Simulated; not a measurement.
# AuCl3, r2SCAN: a self-consistent calculation at fixed positions

Program: an electronic-structure code (development build), plane waves with its own PAW datasets. The system is an isolated atom, molecule or cluster in a periodic box.

## Input

Lengths are in Å, energies in eV and positions fractional. Keys for the starting density, mixing and convergence are left out.

```yaml
crystal:
  lattice:
    - [13.662574, 0.0, 0.0]
    - [0.0, 13.662574, 0.0]
    - [0.0, 0.0, 13.662574]
  atoms:
    - { symbol: Au, position: [0.5, 0.5, 0.5] }
    - { symbol: Cl, position: [0.663574299, 0.5, 0.567199072] }
    - { symbol: Cl, position: [0.41821285, 0.641659498, 0.567199072] }
    - { symbol: Cl, position: [0.41821285, 0.358340502, 0.567199072] }
kpoints:
  mp_grid: { grid: [1, 1, 1], shift: [0.0, 0.0, 0.0] }
magnetization:
  spin_polarized: false
scf:
  occupations: { method: gaussian, width: 0.0132 }
  lower_state_search: "off"
hamiltonian:
  pseudopotentials: { kind: paw }
  xc: r2scan
basis:
  ecutwfc: 500
```

## Result

- Free energy: -16412.3797 eV per cell, -4103.0949 eV per atom (its zero depends on the PAW datasets)
- Energy extrapolated to zero smearing: -16412.3723 eV per cell
- Valence electrons: 40
- k-points at the start of the run: 1
- Spin: not polarised

Electrons near each atom are the smooth valence density's integral over a sphere (radii in Å: Au 1.40, Cl 1.28). The spheres may overlap, only waves up to 11 Å⁻¹ are summed, and the values aren't ionic charges.

| Atom | Electrons |
|---|---|
| Au 1 | 17.58 |
| Cl 2 | 6.06 |
| Cl 3 | 6.06 |
| Cl 4 | 6.06 |

Long-wave Fourier components of the smooth valence density, as its integral over the cell times exp(-iG·r), in electrons:

| h k l | d, Å | Re | Im |
|---|---|---|---|
| 0 0 1 | 13.663 | -37.0 | 8.46 |
| 0 1 0 | 13.663 | -33.7 | 0.00 |
| 1 0 0 | 13.663 | -33.7 | -0.86 |
| 0 1 1 | 9.661 | 31.4 | -6.18 |
| 0 1 -1 | 9.661 | 31.4 | 6.18 |
| 1 0 1 | 9.661 | 31.7 | -5.42 |
| 1 0 -1 | 9.661 | 31.0 | 6.93 |
| 1 1 0 | 9.661 | 28.4 | -1.55 |
| 1 -1 0 | 9.661 | 28.4 | -1.55 |
| 1 1 1 | 7.888 | -26.1 | 5.66 |
| 1 1 -1 | 7.888 | -27.3 | -2.92 |
| 1 -1 1 | 7.888 | -26.1 | 5.66 |
| 1 -1 -1 | 7.888 | -27.3 | -2.92 |
| 0 0 2 | 6.831 | 29.2 | -13.8 |

This state isn't known to be the ground state.
